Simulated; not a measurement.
# S2Br6Fe2, a composed functional: a self-consistent calculation at fixed positions

Program: an electronic-structure code (development build), plane waves with its own PAW datasets. The cell is a crystal's, with a point defect. It was generated, and needn't be a real material.

## Input

Lengths are in Å, energies in eV and positions fractional. Keys for the starting density, mixing and convergence are left out.

```yaml
crystal:
  lattice:
    - [0.003679, 3.716614, -0.077606]
    - [8.2129, -1.850271, 0.126522]
    - [3.551913, 0.174948, -8.374749]
  atoms:
    - { symbol: S, position: [0.753875, 0.468736, 0.572292] }
    - { symbol: S, position: [0.260229, 0.522881, 0.428418] }
    - { symbol: Br, position: [0.234462, 0.44117, 0.67867] }
    - { symbol: Fe, position: [0.820143, 0.604658, 0.32756] }
    - { symbol: Br, position: [0.324702, 0.671628, 0.744744] }
    - { symbol: Br, position: [0.675067, 0.324231, 0.264267] }
    - { symbol: Br, position: [0.61692, 0.237054, 0.95711] }
    - { symbol: Br, position: [0.351554, 0.747897, 0.067927] }
    - { symbol: Fe, position: [0.999497, 0.116788, 0.635953] }
    - { symbol: Br, position: [0.91352, 0.884783, 0.344005] }
kpoints:
  mp_grid: { grid: [5, 3, 2], shift: [0.5, 0.0, 0.5] }
magnetization:
  spin_polarized: false
scf:
  occupations: { method: gaussian, width: 0.0562 }
  lower_state_search: "off"
hamiltonian:
  pseudopotentials: { kind: paw }
  xc:
    exchange: { pbe: { weight: 1.0, kappa: 0.806, mu: 0.2703 } }
    correlation: lda
basis:
  ecutwfc: 420
```

## Result

- Free energy: -27990.9996 eV per cell, -2799.1000 eV per atom (its zero depends on the PAW datasets)
- Energy extrapolated to zero smearing: -27990.9825 eV per cell
- Valence electrons: 86
- k-points at the start of the run: 15
- Spin: not polarised

Electrons near each atom are the smooth valence density's integral over a sphere (radii in Å: S 1.32, Br 1.40, Fe 1.40). The spheres may overlap, only waves up to 11 Å⁻¹ are summed, and the values aren't ionic charges.

| Atom | Electrons |
|---|---|
| S 1 | 6.39 |
| S 2 | 6.21 |
| Br 3 | 7.12 |
| Fe 4 | 16.51 |
| Br 5 | 6.22 |
| Br 6 | 5.98 |
| Br 7 | 5.96 |
| Br 8 | 5.99 |
| Fe 9 | 14.79 |
| Br 10 | 6.07 |

Long-wave Fourier components of the smooth valence density, as its integral over the cell times exp(-iG·r), in electrons:

| h k l | d, Å | Re | Im |
|---|---|---|---|
| 0 0 1 | 8.407 | -21.7 | -2.79 |
| 0 1 0 | 7.596 | -17.1 | 0.69 |
| 0 1 1 | 7.151 | 22.8 | 11.2 |
| 0 1 -1 | 4.800 | -7.46 | -9.04 |
| 0 1 2 | 4.469 | -8.44 | -16.8 |
| 0 0 2 | 4.203 | -10.5 | -1.75 |
| 0 2 1 | 4.096 | -12.0 | 10.4 |
| 0 2 0 | 3.798 | 1.67 | -18.7 |
| 1 -1 0 | 3.620 | 5.37 | -1.33 |
| 1 0 0 | 3.596 | 12.7 | 9.27 |
| 0 2 2 | 3.576 | -3.80 | 5.83 |
| 1 0 1 | 3.474 | -0.55 | -2.78 |
| 1 -1 -1 | 3.387 | 8.04 | -3.72 |
| 1 -1 1 | 3.265 | -33.6 | 1.80 |

This state isn't known to be the ground state.
